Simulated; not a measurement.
# W2Ti2As2, r2SCAN: a self-consistent calculation at fixed positions

Program: an electronic-structure code (development build), plane waves with its own PAW datasets. The cell is a known structure type with other elements put in, at an estimated volume. It was generated, and needn't be a real material.

## Input

Lengths are in Å, energies in eV and positions fractional. Keys for the starting density, mixing and convergence are left out.

```yaml
crystal:
  lattice:
    - [0.0, 3.748334, 0.0]
    - [3.748334, 0.0, 0.0]
    - [1.874167, 1.874167, -7.314231]
  atoms:
    - { symbol: W, position: [0.32097, 0.32097, 0.35806] }
    - { symbol: W, position: [0.67903, 0.67903, 0.64194] }
    - { symbol: Ti, position: [0.5, 0.0, 0.0] }
    - { symbol: Ti, position: [0.0, 0.5, 0.0] }
    - { symbol: As, position: [0.13029, 0.13029, 0.73942] }
    - { symbol: As, position: [0.86971, 0.86971, 0.26058] }
kpoints:
  mp_grid: { grid: [5, 5, 3], shift: [0.5, 0.5, 0.5] }
magnetization:
  spin_polarized: false
scf:
  occupations: { method: fermi_dirac, width: 0.145 }
  lower_state_search: "off"
hamiltonian:
  pseudopotentials: { kind: paw }
  xc: r2scan
basis:
  ecutwfc: 500
```

## Result

- Free energy: -35532.1813 eV per cell, -5922.0302 eV per atom (its zero depends on the PAW datasets)
- Energy extrapolated to zero smearing: -35532.0002 eV per cell
- Valence electrons: 82
- k-points at the start of the run: 24
- Spin: not polarised

Electrons near each atom are the smooth valence density's integral over a sphere (radii in Å: W 1.40, Ti 1.40, As 1.40). The spheres may overlap, only waves up to 11 Å⁻¹ are summed, and the values aren't ionic charges.

| Atom | Electrons |
|---|---|
| W 1 | 12.13 |
| W 2 | 12.13 |
| Ti 3 | 11.13 |
| Ti 4 | 11.13 |
| As 5 | 14.45 |
| As 6 | 14.45 |

Long-wave Fourier components of the smooth valence density, as its integral over the cell times exp(-iG·r), in electrons:

| h k l | d, Å | Re | Im |
|---|---|---|---|
| 0 0 1 | 7.314 | 4.39 | 0.00 |
| 0 0 2 | 3.657 | -9.18 | 0.00 |
| 0 1 0 | 3.631 | 7.64 | 0.00 |
| 0 1 1 | 3.631 | 7.64 | 0.00 |
| 1 0 0 | 3.631 | 7.64 | 0.00 |
| 1 0 1 | 3.631 | 7.64 | 0.00 |
| 0 1 2 | 2.972 | -1.44 | 0.00 |
| 0 1 -1 | 2.972 | -1.44 | 0.00 |
| 1 0 2 | 2.972 | -1.44 | 0.00 |
| 1 0 -1 | 2.972 | -1.44 | 0.00 |
| 1 1 1 | 2.651 | 17.9 | 0.00 |
| 1 -1 0 | 2.651 | 17.9 | 0.00 |
| 1 1 0 | 2.492 | -20.6 | 0.00 |
| 1 1 2 | 2.492 | -20.6 | 0.00 |

This state isn't known to be the ground state.
